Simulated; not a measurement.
# NdLa5, a composed functional: a self-consistent calculation at fixed positions

Program: an electronic-structure code (development build), plane waves with its own PAW datasets. The cell is a known structure type with other elements put in, then strained and with its atoms displaced. It was generated, and needn't be a real material.

## Input

Lengths are in Å, energies in eV and positions fractional. Keys for the starting density, mixing and convergence are left out.

```yaml
crystal:
  lattice:
    - [3.383371, 5.757644, 0.002028]
    - [-3.271139, 5.692846, -0.024711]
    - [0.021924, -0.010738, 5.357543]
  atoms:
    - { symbol: Nd, position: [0.990187, 0.013198, 0.008035] }
    - { symbol: La, position: [0.498742, 0.500148, 0.492564] }
    - { symbol: La, position: [0.514519, 0.985141, 0.502951] }
    - { symbol: La, position: [0.998223, 0.499217, 0.502967] }
    - { symbol: La, position: [0.329147, 0.334045, 0.000991] }
    - { symbol: La, position: [0.665525, 0.668901, 0.992358] }
kpoints:
  mp_grid: { grid: [3, 3, 4], shift: [0.0, 0.5, 0.5] }
magnetization:
  spin_polarized: false
scf:
  occupations: { method: fermi_dirac, width: 0.1137 }
  lower_state_search: "off"
hamiltonian:
  pseudopotentials: { kind: paw }
  xc:
    exchange: { pbe: { weight: 1.0, kappa: 0.583, mu: 0.1628 } }
    correlation: pbesol
basis:
  ecutwfc: 420
```

## Result

- Free energy: -38267.4657 eV per cell, -6377.9110 eV per atom (its zero depends on the PAW datasets)
- Energy extrapolated to zero smearing: -38266.8881 eV per cell
- Valence electrons: 69
- k-points at the start of the run: 18
- Spin: not polarised

Electrons near each atom are the smooth valence density's integral over a sphere (radii in Å: Nd 1.40, La 1.40). The spheres may overlap, only waves up to 11 Å⁻¹ are summed, and the values aren't ionic charges.

| Atom | Electrons |
|---|---|
| Nd 1 | 11.44 |
| La 2 | 8.47 |
| La 3 | 8.49 |
| La 4 | 8.47 |
| La 5 | 8.44 |
| La 6 | 8.47 |

Long-wave Fourier components of the smooth valence density, as its integral over the cell times exp(-iG·r), in electrons:

| h k l | d, Å | Re | Im |
|---|---|---|---|
| 1 0 0 | 5.802 | -5.18 | 1.34 |
| 1 1 0 | 5.724 | -5.47 | -0.40 |
| 0 1 0 | 5.704 | -5.23 | -0.10 |
| 0 0 1 | 5.357 | 2.82 | -0.29 |
| 1 0 1 | 3.946 | 8.47 | -0.41 |
| 1 0 -1 | 3.926 | 8.98 | 0.15 |
| 0 1 -1 | 3.923 | 8.99 | -0.94 |
| 1 1 -1 | 3.920 | 8.22 | 0.91 |
| 1 1 1 | 3.904 | 8.74 | -1.20 |
| 0 1 1 | 3.888 | 8.27 | -1.47 |
| 2 1 0 | 3.339 | 12.2 | -0.11 |
| 1 -1 0 | 3.327 | 12.2 | 2.17 |
| 1 2 0 | 3.283 | 12.0 | -1.16 |
| 2 0 0 | 2.901 | 13.4 | 0.07 |

This state isn't known to be the ground state.
